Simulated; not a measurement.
# Lu9N9, PBE: a self-consistent calculation at fixed positions

Program: an electronic-structure code (development build), plane waves with its own PAW datasets. The cell is a slab in vacuum. It was generated, and needn't be a real material.

## Input

Lengths are in Å, energies in eV and positions fractional. Keys for the starting density, mixing and convergence are left out.

```yaml
crystal:
  lattice:
    - [7.66751, 0.0, 0.0]
    - [0.948916, 3.266054, 0.0]
    - [0.0, 0.0, 19.977335]
  atoms:
    - { symbol: Lu, position: [0.930392, 0.917844, 0.011767] }
    - { symbol: Lu, position: [0.562299, 0.602114, 0.071214] }
    - { symbol: Lu, position: [0.178569, 0.255463, 0.123513] }
    - { symbol: Lu, position: [0.829248, 0.981582, 0.165502] }
    - { symbol: Lu, position: [0.440751, 0.697368, 0.238663] }
    - { symbol: Lu, position: [0.055396, 0.329407, 0.294657] }
    - { symbol: Lu, position: [0.702724, 0.944848, 0.359322] }
    - { symbol: Lu, position: [0.362346, 0.631473, 0.409636] }
    - { symbol: Lu, position: [0.930566, 0.435428, 0.463864] }
    - { symbol: "N", position: [0.217137, 0.771342, 0.051363] }
    - { symbol: "N", position: [0.873929, 0.446297, 0.097487] }
    - { symbol: "N", position: [0.490946, 0.092488, 0.156405] }
    - { symbol: "N", position: [0.137525, 0.843308, 0.210059] }
    - { symbol: "N", position: [0.791874, 0.485745, 0.262442] }
    - { symbol: "N", position: [0.377472, 0.197525, 0.325928] }
    - { symbol: "N", position: [0.033482, 0.863112, 0.376731] }
    - { symbol: "N", position: [0.64043, 0.561385, 0.446089] }
    - { symbol: "N", position: [0.315344, 0.249019, 0.490596] }
kpoints:
  mp_grid: { grid: [3, 6, 1], shift: [0.0, 0.0, 0.0] }
magnetization:
  spin_polarized: false
scf:
  occupations: { method: fermi_dirac }
  lower_state_search: "off"
hamiltonian:
  pseudopotentials: { kind: paw }
  xc: pbe
basis:
  ecutwfc: 420
```

## Result

- Free energy: -136063.4510 eV per cell, -7559.0806 eV per atom (its zero depends on the PAW datasets)
- Energy extrapolated to zero smearing: -136063.2927 eV per cell
- Valence electrons: 270
- k-points at the start of the run: 10
- Spin: not polarised

Electrons near each atom are the smooth valence density's integral over a sphere (radii in Å: Lu 1.40, N 1.02). The spheres may overlap, only waves up to 11 Å⁻¹ are summed, and the values aren't ionic charges.

| Atom | Electrons |
|---|---|
| Lu 1 | 22.93 |
| Lu 2 | 22.91 |
| Lu 3 | 23.25 |
| Lu 4 | 23.15 |
| Lu 5 | 23.02 |
| Lu 6 | 23.25 |
| Lu 7 | 23.01 |
| Lu 8 | 23.19 |
| Lu 9 | 22.91 |
| N 10 | 4.78 |
| N 11 | 4.97 |
| N 12 | 4.82 |
| N 13 | 4.83 |
| N 14 | 4.80 |
| N 15 | 4.80 |
| N 16 | 4.74 |
| N 17 | 4.77 |
| N 18 | 4.43 |

Long-wave Fourier components of the smooth valence density, as its integral over the cell times exp(-iG·r), in electrons:

| h k l | d, Å | Re | Im |
|---|---|---|---|
| 0 0 1 | 19.977 | 8.25 | -166 |
| 0 0 2 | 9.989 | 10.8 | -3.20 |
| 1 0 0 | 7.363 | 19.8 | 10.2 |
| 1 0 1 | 6.909 | 8.18 | 4.53 |
| 1 0 -1 | 6.909 | 8.22 | 7.53 |
| 0 0 3 | 6.659 | 1.97 | -63.3 |
| 1 0 2 | 5.927 | 13.1 | 9.41 |
| 1 0 -2 | 5.927 | 17.8 | 16.1 |
| 0 0 4 | 4.994 | -6.80 | 1.79 |
| 1 0 3 | 4.939 | 7.96 | 14.3 |
| 1 0 -3 | 4.939 | -7.36 | 3.39 |
| 1 0 4 | 4.133 | 20.2 | 1.56 |
| 1 0 -4 | 4.133 | 21.6 | -0.91 |
| 0 0 5 | 3.995 | 0.30 | -23.8 |

This state isn't known to be the ground state.
